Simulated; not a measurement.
# Tb2Rh9, PBE: a self-consistent calculation at fixed positions

Program: an electronic-structure code (development build), plane waves with its own PAW datasets. The cell is a crystal's, with a point defect. It was generated, and needn't be a real material.

## Input

Lengths are in Å, energies in eV and positions fractional. Keys for the starting density, mixing and convergence are left out.

```yaml
crystal:
  lattice:
    - [2.622481, 4.531762, 0.014708]
    - [-2.60881, 4.52387, 0.00564]
    - [0.015155, 0.019634, 8.770256]
  atoms:
    - { symbol: Tb, position: [0.953131, 0.081661, 0.993415] }
    - { symbol: Tb, position: [0.998079, 0.96589, 0.478479] }
    - { symbol: Rh, position: [0.489376, 0.492424, 0.226501] }
    - { symbol: Rh, position: [0.490806, 0.481188, 0.713328] }
    - { symbol: Rh, position: [0.499458, 0.984679, 0.249812] }
    - { symbol: Rh, position: [0.535133, 0.95878, 0.755501] }
    - { symbol: Rh, position: [0.990228, 0.521295, 0.729266] }
    - { symbol: Rh, position: [0.338973, 0.273572, 0.99134] }
    - { symbol: Rh, position: [0.30539, 0.358722, 0.461668] }
    - { symbol: Rh, position: [0.631981, 0.710879, 0.978864] }
    - { symbol: Rh, position: [0.716584, 0.648711, 0.528921] }
kpoints:
  mp_grid: { grid: [4, 4, 2], shift: [0.5, 0.0, 0.5] }
magnetization:
  spin_polarized: false
scf:
  occupations: { method: fermi_dirac }
  lower_state_search: "off"
hamiltonian:
  pseudopotentials: { kind: paw }
  xc: pbe
basis:
  ecutwfc: 420
```

## Result

- Free energy: -77501.2786 eV per cell, -7045.5708 eV per atom (its zero depends on the PAW datasets)
- Energy extrapolated to zero smearing: -77500.2840 eV per cell
- Valence electrons: 191
- k-points at the start of the run: 16
- Spin: not polarised

Electrons near each atom are the smooth valence density's integral over a sphere (radii in Å: Tb 1.40, Rh 1.40). The spheres may overlap, only waves up to 11 Å⁻¹ are summed, and the values aren't ionic charges.

| Atom | Electrons |
|---|---|
| Tb 1 | 16.89 |
| Tb 2 | 16.86 |
| Rh 3 | 16.19 |
| Rh 4 | 16.39 |
| Rh 5 | 16.22 |
| Rh 6 | 16.71 |
| Rh 7 | 16.75 |
| Rh 8 | 16.35 |
| Rh 9 | 16.30 |
| Rh 10 | 16.46 |
| Rh 11 | 16.72 |

Long-wave Fourier components of the smooth valence density, as its integral over the cell times exp(-iG·r), in electrons:

| h k l | d, Å | Re | Im |
|---|---|---|---|
| 0 0 1 | 8.770 | -2.09 | 16.0 |
| 1 0 0 | 4.536 | -35.8 | 5.57 |
| 1 1 0 | 4.528 | -19.1 | 2.17 |
| 0 1 0 | 4.524 | -8.81 | 0.36 |
| 0 0 2 | 4.385 | 14.6 | -0.95 |
| 1 0 1 | 4.037 | -20.1 | 12.9 |
| 1 1 1 | 4.031 | 1.78 | -26.0 |
| 0 1 -1 | 4.022 | 19.8 | 3.52 |
| 1 0 -1 | 4.020 | -0.37 | -9.21 |
| 0 1 1 | 4.019 | 4.79 | -24.6 |
| 1 1 -1 | 4.016 | -5.16 | 5.55 |
| 1 0 2 | 3.161 | 43.0 | 6.48 |
| 1 1 2 | 3.157 | 4.51 | -7.67 |
| 0 1 -2 | 3.150 | 9.83 | -20.9 |

This state isn't known to be the ground state.
